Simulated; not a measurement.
# RhNd2In8, PBE: a self-consistent calculation at fixed positions

Program: an electronic-structure code (development build), plane waves with its own PAW datasets. The cell is a known structure type with other elements put in, then strained and with its atoms displaced. It was generated, and needn't be a real material.

## Input

Lengths are in Å, energies in eV and positions fractional. Keys for the starting density, mixing and convergence are left out.

```yaml
crystal:
  lattice:
    - [4.32975, 0.044735, 0.074835]
    - [0.044735, 4.548827, -0.06356]
    - [0.196381, -0.166792, 12.010596]
  atoms:
    - { symbol: Rh, position: [0.029834, 0.999258, 0.997708] }
    - { symbol: Nd, position: [0.990418, 0.027933, 0.30154] }
    - { symbol: Nd, position: [0.97022, 0.98443, 0.673664] }
    - { symbol: In, position: [0.480683, 0.999863, 0.503577] }
    - { symbol: In, position: [0.01002, 0.500607, 0.498728] }
    - { symbol: In, position: [0.494446, 0.004171, 0.113719] }
    - { symbol: In, position: [0.991556, 0.493351, 0.116285] }
    - { symbol: In, position: [0.50255, 0.019077, 0.869792] }
    - { symbol: In, position: [0.020479, 0.519835, 0.881461] }
    - { symbol: In, position: [0.504067, 0.522187, 0.312509] }
    - { symbol: In, position: [0.515682, 0.504591, 0.702151] }
kpoints:
  mp_grid: { grid: [4, 4, 2], shift: [0.5, 0.0, 0.5] }
magnetization:
  spin_polarized: false
scf:
  occupations: { method: fermi_dirac }
  lower_state_search: "off"
hamiltonian:
  pseudopotentials: { kind: paw }
  xc: pbe
basis:
  ecutwfc: 420
```

## Result

- Free energy: -65847.5303 eV per cell, -5986.1391 eV per atom (its zero depends on the PAW datasets)
- Energy extrapolated to zero smearing: -65846.9765 eV per cell
- Valence electrons: 149
- k-points at the start of the run: 16
- Spin: not polarised

Electrons near each atom are the smooth valence density's integral over a sphere (radii in Å: Rh 1.40, Nd 1.40, In 1.40). The spheres may overlap, only waves up to 11 Å⁻¹ are summed, and the values aren't ionic charges.

| Atom | Electrons |
|---|---|
| Rh 1 | 16.62 |
| Nd 2 | 11.68 |
| Nd 3 | 11.75 |
| In 4 | 11.62 |
| In 5 | 11.60 |
| In 6 | 11.72 |
| In 7 | 11.65 |
| In 8 | 11.69 |
| In 9 | 11.65 |
| In 10 | 11.59 |
| In 11 | 11.63 |

Long-wave Fourier components of the smooth valence density, as its integral over the cell times exp(-iG·r), in electrons:

| h k l | d, Å | Re | Im |
|---|---|---|---|
| 0 0 1 | 12.002 | 9.13 | 1.06 |
| 0 0 2 | 6.001 | 7.68 | -0.67 |
| 0 1 0 | 4.547 | 13.4 | 0.41 |
| 1 0 0 | 4.327 | 12.5 | -1.69 |
| 0 1 -1 | 4.292 | 14.3 | -1.13 |
| 0 1 1 | 4.213 | 10.6 | -0.62 |
| 1 0 1 | 4.116 | 12.0 | -4.43 |
| 1 0 -1 | 4.027 | 13.4 | -1.05 |
| 0 0 3 | 4.001 | 3.07 | 0.50 |
| 0 1 -2 | 3.675 | 13.7 | 2.96 |
| 0 1 2 | 3.575 | 13.9 | -3.29 |
| 1 0 2 | 3.568 | 18.0 | -8.22 |
| 1 0 -2 | 3.454 | 13.0 | -3.91 |
| 1 1 0 | 3.168 | -6.89 | -1.39 |

This state isn't known to be the ground state.
